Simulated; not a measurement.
# O6Si2Mg2, PBE: a self-consistent calculation at fixed positions

Program: an electronic-structure code (development build), plane waves with its own PAW datasets. The cell matches entry 1528946 of the Crystallography Open Database, at 0.991 times its volume per atom.

## Input

Lengths are in Å, energies in eV and positions fractional. Keys for the starting density, mixing and convergence are left out.

```yaml
crystal:
  lattice:
    - [2.454893, 0.0, 0.0]
    - [1.227447, -4.014877, 0.0]
    - [0.0, 0.0, -6.090369]
  atoms:
    - { symbol: O, position: [0.073, 0.854, 0.75] }
    - { symbol: O, position: [0.927, 0.146, 0.25] }
    - { symbol: Si, position: [0.0, 0.0, 0.0] }
    - { symbol: Si, position: [0.0, 0.0, 0.5] }
    - { symbol: O, position: [0.363, 0.274, 0.559] }
    - { symbol: O, position: [0.637, 0.726, 0.059] }
    - { symbol: O, position: [0.637, 0.726, 0.441] }
    - { symbol: O, position: [0.363, 0.274, 0.941] }
    - { symbol: Mg, position: [0.253, 0.494, 0.25] }
    - { symbol: Mg, position: [0.747, 0.506, 0.75] }
kpoints:
  mp_grid: { grid: [8, 5, 3], shift: [0.0, 0.5, 0.0] }
magnetization:
  spin_polarized: false
scf:
  occupations: { method: fermi_dirac }
  lower_state_search: "off"
hamiltonian:
  pseudopotentials: { kind: paw }
  xc: pbe
basis:
  ecutwfc: 420
```

## Result

- Free energy: -8526.7202 eV per cell, -852.6720 eV per atom (its zero depends on the PAW datasets)
- Energy extrapolated to zero smearing: -8526.7202 eV per cell
- Valence electrons: 64
- k-points at the start of the run: 42
- Spin: not polarised

Electrons near each atom are the smooth valence density's integral over a sphere (radii in Å: O 0.95, Si 1.40, Mg 1.40). The spheres may overlap, only waves up to 11 Å⁻¹ are summed, and the values aren't ionic charges.

| Atom | Electrons |
|---|---|
| O 1 | 6.27 |
| O 2 | 6.27 |
| Si 3 | 9.16 |
| Si 4 | 9.16 |
| O 5 | 6.20 |
| O 6 | 6.20 |
| O 7 | 6.20 |
| O 8 | 6.20 |
| Mg 9 | 11.68 |
| Mg 10 | 11.68 |

Long-wave Fourier components of the smooth valence density, as its integral over the cell times exp(-iG·r), in electrons:

| h k l | d, Å | Re | Im |
|---|---|---|---|
| 0 1 0 | 4.015 | -9.18 | 0.00 |
| 0 1 1 | 3.352 | -1.38 | 0.00 |
| 0 1 -1 | 3.352 | 1.38 | 0.00 |
| 0 0 2 | 3.045 | -8.03 | 0.00 |
| 0 1 2 | 2.426 | 7.38 | 0.00 |
| 0 1 -2 | 2.426 | 7.38 | 0.00 |
| 1 0 0 | 2.348 | -2.60 | 0.00 |
| 1 1 0 | 2.348 | -2.60 | 0.00 |
| 1 0 1 | 2.191 | -5.16 | 0.00 |
| 1 0 -1 | 2.191 | 5.16 | 0.00 |
| 1 1 1 | 2.191 | 5.16 | 0.00 |
| 1 1 -1 | 2.191 | -5.16 | 0.00 |
| 0 2 0 | 2.007 | -2.02 | 0.00 |
| 0 2 1 | 1.907 | -6.13 | 0.00 |

This state isn't known to be the ground state.
